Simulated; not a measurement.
# O2Pr, ωPBEh: a self-consistent calculation at fixed positions

Program: an electronic-structure code (development build), plane waves with its own PAW datasets. The cell matches entry 1541458 of the Crystallography Open Database, at 1.003 times its volume per atom.

## Input

Lengths are in Å, energies in eV and positions fractional. Keys for the starting density, mixing and convergence are left out.

```yaml
crystal:
  lattice:
    - [0.0, 2.699647, 2.699647]
    - [2.699647, 0.0, 2.699647]
    - [2.699647, 2.699647, 0.0]
  atoms:
    - { symbol: O, position: [0.25, 0.25, 0.25] }
    - { symbol: O, position: [0.75, 0.75, 0.75] }
    - { symbol: Pr, position: [0.0, 0.0, 0.0], spin: 2.0 }
kpoints:
  mp_grid: { grid: [4, 4, 4], shift: [0, 0, 0] }
magnetization:
  spin_polarized: true
scf:
  occupations: { method: methfessel_paxton, width: 0.0685 }
hamiltonian:
  pseudopotentials: { kind: paw }
  xc: wpbeh
basis:
  ecutwfc: 420
```

## Result

The hybrid ran on the mesh above. Its free energy and density were then corrected to a 6×6×6 mesh, by adding the change that a PBE run showed between the two meshes.

- Free energy: -8071.6516 eV per cell, -2690.5505 eV per atom (its zero depends on the PAW datasets)
- Valence electrons: 25
- Spin: collinear
- Total spin moment of the cell: about 1.0 μB

Electrons near each atom are the smooth valence density's integral over a sphere (radii in Å: O 0.95, Pr 1.40). The spheres may overlap, only waves up to 11 Å⁻¹ are summed, and the values aren't ionic charges. The spin moments are the program's own, from other spheres that don't overlap.

| Atom | Electrons | Spin moment, μB |
|---|---|---|
| O 1 | 5.74 | -0.04 |
| O 2 | 5.74 | -0.04 |
| Pr 3 | 10.38 | 1.04 |

Long-wave Fourier components of the smooth valence density, as its integral over the cell times exp(-iG·r), in electrons:

| h k l | d, Å | Re | Im |
|---|---|---|---|
| 0 0 1 | 3.117 | 5.77 | 0.00 |
| 0 1 0 | 3.117 | 5.77 | 0.00 |
| 1 0 0 | 3.117 | 5.77 | 0.00 |
| 1 1 1 | 3.117 | 5.77 | 0.00 |
| 0 1 1 | 2.700 | -3.89 | 0.00 |
| 1 0 1 | 2.700 | -3.92 | 0.00 |
| 1 1 0 | 2.700 | -3.89 | 0.00 |
| 0 1 -1 | 1.909 | 7.59 | 0.00 |
| 1 0 -1 | 1.909 | 7.55 | 0.00 |
| 1 1 2 | 1.909 | 7.59 | 0.00 |
| 1 2 1 | 1.909 | 7.55 | 0.00 |
| 1 -1 0 | 1.909 | 7.59 | 0.00 |
| 2 1 1 | 1.909 | 7.59 | 0.00 |
| 0 1 2 | 1.628 | 0.84 | 0.00 |

This state isn't known to be the ground state. A hybrid can settle in a wrong state on a partly filled d or f shell, so these values are doubtful.
